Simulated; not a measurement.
# La2S2F2, PBE: a self-consistent calculation at fixed positions

Program: an electronic-structure code (development build), plane waves with its own PAW datasets. The cell is a slab in vacuum. It was generated, and needn't be a real material.

## Input

Lengths are in Å, energies in eV and positions fractional. Keys for the starting density, mixing and convergence are left out.

```yaml
crystal:
  lattice:
    - [8.168278, 0.0, 0.0]
    - [0.265674, 4.024521, 0.0]
    - [0.0, 0.0, 18.41609705]
  atoms:
    - { symbol: La, position: [0.205405, 0.239553, 0.42425405] }
    - { symbol: La, position: [0.736637, 0.740479, 0.4266259] }
    - { symbol: S, position: [0.503883, 0.253045, 0.50630723] }
    - { symbol: S, position: [0.163581, 0.771528, 0.54665364] }
    - { symbol: F, position: [0.888261, 0.252666, 0.47804383] }
    - { symbol: F, position: [0.769472, 0.755184, 0.57574595] }
kpoints:
  mp_grid: { grid: [3, 5, 1], shift: [0.5, 0.5, 0.0] }
magnetization:
  spin_polarized: false
scf:
  occupations: { method: fermi_dirac }
hamiltonian:
  pseudopotentials: { kind: paw }
  xc: pbe
basis:
  ecutwfc: 420
efield:
  axis: 3
  dipole_correction: true
```

## Result

- Free energy: -15922.4539 eV per cell, -2653.7423 eV per atom (its zero depends on the PAW datasets)
- Energy extrapolated to zero smearing: -15922.3413 eV per cell
- Valence electrons: 48
- k-points at the start of the run: 8
- Spin: not polarised

Electrons near each atom are the smooth valence density's integral over a sphere (radii in Å: La 1.40, S 1.32, F 0.96). The spheres may overlap, only waves up to 11 Å⁻¹ are summed, and the values aren't ionic charges.

| Atom | Electrons |
|---|---|
| La 1 | 8.12 |
| La 2 | 8.04 |
| S 3 | 5.03 |
| S 4 | 4.91 |
| F 5 | 6.63 |
| F 6 | 6.50 |

Long-wave Fourier components of the smooth valence density, as the integral over the cell of the density times exp(-iG·r), in electrons:

| h k l | d, Å | Re | Im |
|---|---|---|---|
| 0 0 1 | 18.416 | -43.5 | -5.13 |
| 0 0 2 | 9.208 | 32.1 | 7.83 |
| 1 0 0 | 8.150 | 5.24 | 7.12 |
| 1 0 1 | 7.453 | -6.00 | -7.10 |
| 1 0 -1 | 7.453 | -3.39 | -5.93 |
| 0 0 3 | 6.139 | -18.1 | -7.69 |
| 1 0 2 | 6.103 | 5.38 | 5.83 |
| 1 0 -2 | 6.103 | 1.30 | 3.91 |
| 1 0 3 | 4.904 | -3.55 | -3.78 |
| 1 0 -3 | 4.904 | 0.08 | -1.46 |
| 0 0 4 | 4.604 | 5.48 | 5.86 |
| 2 0 0 | 4.075 | -13.8 | -0.10 |
| 0 1 0 | 4.024 | 0.54 | -0.14 |
| 1 0 4 | 4.009 | 0.95 | 1.67 |

This state isn't known to be the ground state.
